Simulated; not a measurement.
# Ni9Cd3, PBE: a self-consistent calculation at fixed positions

Program: an electronic-structure code (development build), plane waves with its own PAW datasets. The cell is a known structure type with other elements put in, then strained and with its atoms displaced. It was generated, and needn't be a real material.

## Input

Lengths are in Å, energies in eV and positions fractional. Keys for the starting density, mixing and convergence are left out.

```yaml
crystal:
  lattice:
    - [4.854466, -0.011502, -0.031147]
    - [-2.437193, 4.209508, 0.0116]
    - [-2.480392, 1.399662, 7.707622]
  atoms:
    - { symbol: Ni, position: [0.510474, 0.467627, 0.520287] }
    - { symbol: Ni, position: [0.612717, 0.403024, 0.235827] }
    - { symbol: Ni, position: [0.559833, 0.920675, 0.23198] }
    - { symbol: Ni, position: [0.035947, 0.405581, 0.216285] }
    - { symbol: Ni, position: [0.464691, 0.601696, 0.755881] }
    - { symbol: Ni, position: [0.918881, 0.586819, 0.777213] }
    - { symbol: Ni, position: [0.382964, 0.049784, 0.764681] }
    - { symbol: Cd, position: [0.997044, 0.978422, 0.027787] }
    - { symbol: Cd, position: [0.120821, 0.844269, 0.421944] }
    - { symbol: Cd, position: [0.867522, 0.112472, 0.555726] }
    - { symbol: Ni, position: [0.280358, 0.638101, 0.006409] }
    - { symbol: Ni, position: [0.664508, 0.288102, 0.022207] }
kpoints:
  mp_grid: { grid: [5, 4, 3], shift: [0.5, 0.5, 0.0] }
magnetization:
  spin_polarized: false
scf:
  occupations: { method: fermi_dirac }
  lower_state_search: "off"
hamiltonian:
  pseudopotentials: { kind: paw }
  xc: pbe
basis:
  ecutwfc: 420
```

## Result

- Free energy: -77316.4463 eV per cell, -6443.0372 eV per atom (its zero depends on the PAW datasets)
- Energy extrapolated to zero smearing: -77316.1908 eV per cell
- Valence electrons: 222
- k-points at the start of the run: 30
- Spin: not polarised

Electrons near each atom are the smooth valence density's integral over a sphere (radii in Å: Ni 1.38, Cd 1.40). The spheres may overlap, only waves up to 11 Å⁻¹ are summed, and the values aren't ionic charges.

| Atom | Electrons |
|---|---|
| Ni 1 | 17.70 |
| Ni 2 | 18.23 |
| Ni 3 | 18.25 |
| Ni 4 | 18.64 |
| Ni 5 | 17.85 |
| Ni 6 | 18.14 |
| Ni 7 | 17.92 |
| Cd 8 | 18.77 |
| Cd 9 | 18.81 |
| Cd 10 | 18.85 |
| Ni 11 | 18.28 |
| Ni 12 | 18.75 |

Long-wave Fourier components of the smooth valence density, as its integral over the cell times exp(-iG·r), in electrons:

| h k l | d, Å | Re | Im |
|---|---|---|---|
| 0 0 1 | 7.693 | 13.7 | -6.28 |
| 1 -1 -1 | 4.152 | -31.4 | -11.9 |
| 0 1 0 | 4.137 | -14.5 | 1.08 |
| 1 0 0 | 4.119 | -11.9 | 6.26 |
| 1 0 -1 | 3.958 | -9.20 | 4.01 |
| 0 1 1 | 3.947 | -18.9 | -3.15 |
| 1 -1 0 | 3.944 | -13.7 | -11.3 |
| 0 0 2 | 3.846 | -8.19 | -14.9 |
| 1 -1 -2 | 3.419 | -1.92 | 10.6 |
| 0 1 -1 | 3.401 | 7.22 | 2.35 |
| 1 0 1 | 3.374 | 11.1 | -9.48 |
| 1 0 -2 | 3.123 | 7.51 | -7.39 |
| 0 1 2 | 3.105 | -4.59 | -4.56 |
| 1 -1 1 | 3.096 | -12.2 | 14.0 |

This state isn't known to be the ground state.
